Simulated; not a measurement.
# Sb4Al2Hg, PBEsol: a self-consistent calculation at fixed positions

Program: an electronic-structure code (development build), plane waves with its own PAW datasets. The cell is a known structure type with other elements put in, at an estimated volume, with no exact symmetry. It was generated, and needn't be a real material.

## Input

Lengths are in Å, energies in eV and positions fractional. Keys for the starting density, mixing and convergence are left out.

```yaml
crystal:
  lattice:
    - [0.04399025, 5.90188238, 0.01398102]
    - [5.86610585, 0.04399025, 0.04707702]
    - [2.91130494, 2.95994586, -5.49913122]
  atoms:
    - { symbol: Sb, position: [0.3995, 0.385706, 0.738249] }
    - { symbol: Sb, position: [0.564154, 0.136307, 0.263257] }
    - { symbol: Sb, position: [0.870755, 0.866389, 0.734431] }
    - { symbol: Sb, position: [0.151295, 0.621208, 0.257345] }
    - { symbol: Al, position: [0.72693, 0.228512, 0.512987] }
    - { symbol: Al, position: [0.531637, 0.48569, 0.991006] }
    - { symbol: Hg, position: [0.958578, 0.974362, 0.024823] }
kpoints:
  mp_grid: { grid: [4, 4, 3], shift: [0.5, 0.0, 0.5] }
magnetization:
  spin_polarized: false
scf:
  occupations: { method: fermi_dirac }
  lower_state_search: "off"
hamiltonian:
  pseudopotentials: { kind: paw }
  xc: pbesol
basis:
  ecutwfc: 420
```

## Result

- Free energy: -40345.1208 eV per cell, -5763.5887 eV per atom (its zero depends on the PAW datasets)
- Energy extrapolated to zero smearing: -40345.0533 eV per cell
- Valence electrons: 86
- k-points at the start of the run: 24
- Spin: not polarised

Electrons near each atom are the smooth valence density's integral over a sphere (radii in Å: Sb 1.40, Al 1.40, Hg 1.40). The spheres may overlap, only waves up to 11 Å⁻¹ are summed, and the values aren't ionic charges.

| Atom | Electrons |
|---|---|
| Sb 1 | 13.27 |
| Sb 2 | 13.41 |
| Sb 3 | 13.33 |
| Sb 4 | 13.14 |
| Al 5 | 2.46 |
| Al 6 | 2.78 |
| Hg 7 | 18.81 |

Long-wave Fourier components of the smooth valence density, as its integral over the cell times exp(-iG·r), in electrons:

| h k l | d, Å | Re | Im |
|---|---|---|---|
| 0 0 1 | 5.529 | 13.2 | -2.43 |
| 1 0 0 | 5.216 | 8.67 | 2.89 |
| 0 1 0 | 5.216 | 13.2 | 1.06 |
| 1 0 1 | 5.197 | 8.87 | 2.67 |
| 0 1 1 | 5.148 | 12.8 | 1.39 |
| 1 1 1 | 4.191 | 14.7 | 3.82 |
| 1 -1 0 | 4.129 | 16.5 | -2.89 |
| 1 1 0 | 3.364 | 13.7 | 43.6 |
| 1 -1 1 | 3.321 | 13.1 | 36.5 |
| 1 1 2 | 3.317 | 15.9 | -36.1 |
| 1 -1 -1 | 3.296 | 15.2 | -33.3 |
| 0 1 -1 | 3.143 | 12.6 | 4.84 |
| 1 0 -1 | 3.133 | 16.8 | 2.58 |
| 1 0 2 | 3.120 | 17.0 | 1.64 |

This state isn't known to be the ground state.
